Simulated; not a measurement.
# V2Pb2O6, r2SCAN: a self-consistent calculation at fixed positions

Program: an electronic-structure code (development build), plane waves with its own PAW datasets. The cell matches entry 4000425 of the Crystallography Open Database, at 0.967 times its volume per atom.

## Input

Lengths are in Å, energies in eV and positions fractional. Keys for the starting density, mixing and convergence are left out.

```yaml
crystal:
  lattice:
    - [3.75827301, 0.0, 0.0]
    - [0.0, 7.51654602, 0.0]
    - [0.0, 0.0, 4.61895566]
  atoms:
    - { symbol: V, position: [0.0, 0.0, 0.0], spin: 2.0 }
    - { symbol: V, position: [0.0, 0.5, 0.0], spin: -2.0 }
    - { symbol: Pb, position: [0.5, 0.25, 0.5708] }
    - { symbol: Pb, position: [0.5, 0.75, 0.5708] }
    - { symbol: O, position: [0.5, 0.0, 0.8806] }
    - { symbol: O, position: [0.5, 0.5, 0.8806] }
    - { symbol: O, position: [0.0, 0.25, 0.8806] }
    - { symbol: O, position: [0.0, 0.75, 0.8806] }
    - { symbol: O, position: [0.0, 0.0, 0.358] }
    - { symbol: O, position: [0.0, 0.5, 0.358] }
kpoints:
  mp_grid: { grid: [5, 3, 4], shift: [0.5, 0.0, 0.0] }
magnetization:
  spin_polarized: true
scf:
  occupations: { method: cold, width: 0.0562 }
hamiltonian:
  pseudopotentials: { kind: paw }
  xc: r2scan
basis:
  ecutwfc: 500
```

## Result

- Free energy: -33092.8951 eV per cell, -3309.2895 eV per atom (its zero depends on the PAW datasets)
- Energy extrapolated to zero smearing: -33092.8951 eV per cell
- Valence electrons: 90
- k-points at the start of the run: 18
- Spin: collinear
- Total spin moment of the cell: about 0.0 μB

Electrons near each atom are the smooth valence density's integral over a sphere (radii in Å: V 1.40, Pb 1.40, O 0.95). The spheres may overlap, only waves up to 11 Å⁻¹ are summed, and the values aren't ionic charges. The spin moments are the program's own, from other spheres that don't overlap.

| Atom | Electrons | Spin moment, μB |
|---|---|---|
| V 1 | 13.59 | 0.69 |
| V 2 | 13.59 | -0.69 |
| Pb 3 | 11.96 | 0.00 |
| Pb 4 | 11.96 | 0.00 |
| O 5 | 5.77 | 0.01 |
| O 6 | 5.77 | -0.01 |
| O 7 | 5.77 | 0.00 |
| O 8 | 5.77 | 0.00 |
| O 9 | 5.74 | -0.08 |
| O 10 | 5.74 | 0.08 |

Long-wave Fourier components of the smooth valence density, as its integral over the cell times exp(-iG·r), in electrons:

| h k l | d, Å | Re | Im |
|---|---|---|---|
| 0 0 1 | 4.619 | 11.1 | 15.0 |
| 0 2 0 | 3.758 | 10.5 | 0.00 |
| 1 0 0 | 3.758 | 10.5 | 0.00 |
| 0 2 1 | 2.915 | 23.8 | -13.1 |
| 0 2 -1 | 2.915 | 23.8 | 13.1 |
| 1 0 1 | 2.915 | 23.8 | -13.1 |
| 1 0 -1 | 2.915 | 23.8 | 13.1 |
| 1 2 0 | 2.658 | 19.6 | 0.00 |
| 1 -2 0 | 2.658 | 19.6 | 0.00 |
| 0 0 2 | 2.309 | 19.8 | 13.3 |
| 1 2 1 | 2.304 | -11.8 | -11.1 |
| 1 2 -1 | 2.304 | -11.8 | 11.1 |
| 1 -2 1 | 2.304 | -11.8 | -11.1 |
| 1 -2 -1 | 2.304 | -11.8 | 11.1 |

This state isn't known to be the ground state.
